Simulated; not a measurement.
# Co8C4, r2SCAN: a self-consistent calculation at fixed positions

Program: an electronic-structure code (development build), plane waves with its own PAW datasets. The cell is a crystal's, with a point defect. It was generated, and needn't be a real material.

## Input

Lengths are in Å, energies in eV and positions fractional. Keys for the starting density, mixing and convergence are left out.

```yaml
crystal:
  lattice:
    - [2.94178, -0.003821, -4.459958]
    - [0.004221, 4.518949, 0.006685]
    - [2.95744, 0.009321, 4.470337]
  atoms:
    - { symbol: Co, position: [0.378393, 0.36554, 0.627508] }
    - { symbol: C, position: [0.85351, 0.330213, 0.125905] }
    - { symbol: Co, position: [0.365859, 0.15083, 0.136155] }
    - { symbol: Co, position: [0.857358, 0.175519, 0.622951] }
    - { symbol: Co, position: [0.135856, 0.651086, 0.875173] }
    - { symbol: Co, position: [0.613948, 0.668247, 0.368033] }
    - { symbol: Co, position: [0.122894, 0.860271, 0.364693] }
    - { symbol: Co, position: [0.642901, 0.865972, 0.864693] }
    - { symbol: C, position: [0.98666, 0.028288, 0.99519] }
    - { symbol: C, position: [0.514966, 0.982667, 0.5123] }
    - { symbol: Co, position: [0.010524, 0.506326, 0.505898] }
    - { symbol: C, position: [0.511142, 0.521991, 0.004792] }
kpoints:
  mp_grid: { grid: [4, 4, 4], shift: [0.0, 0.0, 0.5] }
magnetization:
  spin_polarized: false
scf:
  occupations: { method: fermi_dirac }
  lower_state_search: "off"
hamiltonian:
  pseudopotentials: { kind: paw }
  xc: r2scan
basis:
  ecutwfc: 500
```

## Result

- Free energy: -42044.1620 eV per cell, -3503.6802 eV per atom (its zero depends on the PAW datasets)
- Energy extrapolated to zero smearing: -42043.9045 eV per cell
- Valence electrons: 152
- k-points at the start of the run: 32
- Spin: not polarised

Electrons near each atom are the smooth valence density's integral over a sphere (radii in Å: Co 1.39, C 1.06). The spheres may overlap, only waves up to 11 Å⁻¹ are summed, and the values aren't ionic charges.

| Atom | Electrons |
|---|---|
| Co 1 | 17.46 |
| C 2 | 3.46 |
| Co 3 | 17.10 |
| Co 4 | 17.68 |
| Co 5 | 17.39 |
| Co 6 | 17.56 |
| Co 7 | 17.39 |
| Co 8 | 17.54 |
| C 9 | 4.02 |
| C 10 | 4.21 |
| Co 11 | 19.31 |
| C 12 | 3.90 |

Long-wave Fourier components of the smooth valence density, as its integral over the cell times exp(-iG·r), in electrons:

| h k l | d, Å | Re | Im |
|---|---|---|---|
| 0 0 1 | 4.930 | -20.5 | 8.03 |
| 1 0 0 | 4.914 | 2.19 | -7.76 |
| 0 1 0 | 4.519 | -4.28 | 9.14 |
| 1 0 -1 | 4.465 | -5.85 | -11.0 |
| 0 1 1 | 3.337 | 22.7 | -2.15 |
| 1 -1 0 | 3.326 | -2.15 | 3.19 |
| 1 1 0 | 3.326 | -10.2 | 12.3 |
| 0 1 -1 | 3.326 | 9.10 | 13.1 |
| 1 -1 -1 | 3.181 | 32.1 | 8.64 |
| 1 1 -1 | 3.171 | 16.3 | 5.72 |
| 1 0 1 | 2.950 | -20.5 | -0.05 |
| 1 0 -2 | 2.661 | 18.0 | -6.76 |
| 2 0 -1 | 2.654 | -6.82 | -1.53 |
| 1 1 1 | 2.472 | -31.6 | 8.05 |

This state isn't known to be the ground state.
